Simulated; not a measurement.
# SnLuAuEuSi2Al2, r2SCAN: a self-consistent calculation at fixed positions

Program: an electronic-structure code (development build), plane waves with its own PAW datasets. The cell is a stack of two films. It was generated, and needn't be a real material.

## Input

Lengths are in Å, energies in eV and positions fractional. Keys for the starting density, mixing and convergence are left out.

```yaml
crystal:
  lattice:
    - [7.639887, -0.061095, -0.120064]
    - [-0.634741, -4.332288, -0.049739]
    - [-0.094923, 0.084499, 6.166904]
  atoms:
    - { symbol: Sn, position: [0.842033, 0.81429, 0.099666] }
    - { symbol: Lu, position: [0.568197, 0.178565, 0.261574] }
    - { symbol: Au, position: [0.199039, 0.995557, 0.175093] }
    - { symbol: Eu, position: [0.392255, 0.643414, 0.720977] }
    - { symbol: Si, position: [0.651867, 0.132853, 0.909626] }
    - { symbol: Si, position: [0.140987, 0.112558, 0.546335] }
    - { symbol: Al, position: [0.040375, 0.145946, 0.889271] }
    - { symbol: Al, position: [0.789502, 0.14392, 0.522588] }
kpoints:
  mp_grid: { grid: [3, 4, 3], shift: [0.5, 0.0, 0.0] }
magnetization:
  spin_polarized: false
scf:
  occupations: { method: fermi_dirac }
  lower_state_search: standard
hamiltonian:
  pseudopotentials: { kind: paw }
  xc: r2scan
basis:
  ecutwfc: 500
```

## Result

- Free energy: -45073.1223 eV per cell, -5634.1403 eV per atom (its zero depends on the PAW datasets)
- Valence electrons: 89
- Spin: not polarised

Electrons near each atom are the smooth valence density's integral over a sphere (radii in Å: Sn 1.40, Lu 1.40, Au 1.40, Eu 1.40, Si 1.40, Al 1.40). The spheres may overlap, only waves up to 11 Å⁻¹ are summed, and the values aren't ionic charges.

| Atom | Electrons |
|---|---|
| Sn 1 | 12.47 |
| Lu 2 | 23.27 |
| Au 3 | 18.05 |
| Eu 4 | 14.66 |
| Si 5 | 3.62 |
| Si 6 | 3.40 |
| Al 7 | 2.53 |
| Al 8 | 2.17 |

Long-wave Fourier components of the smooth valence density, as its integral over the cell times exp(-iG·r), in electrons:

| h k l | d, Å | Re | Im |
|---|---|---|---|
| 1 0 0 | 7.565 | -17.4 | -4.07 |
| 0 0 1 | 6.163 | 12.3 | -26.2 |
| 1 0 -1 | 4.861 | -0.30 | 1.41 |
| 1 0 1 | 4.699 | 16.7 | 5.21 |
| 0 1 0 | 4.336 | 25.1 | -3.87 |
| 1 -1 0 | 4.007 | -1.28 | -14.8 |
| 2 0 0 | 3.782 | -1.15 | -6.57 |
| 0 1 -1 | 3.593 | 28.1 | 34.5 |
| 1 1 0 | 3.557 | 11.0 | 11.2 |
| 0 1 1 | 3.502 | -9.11 | -20.4 |
| 1 -1 1 | 3.370 | -26.0 | -2.19 |
| 1 -1 -1 | 3.349 | 42.3 | -13.4 |
| 2 0 -1 | 3.275 | 16.6 | 0.26 |
| 2 0 1 | 3.175 | -31.4 | 3.41 |

This state isn't known to be the ground state.
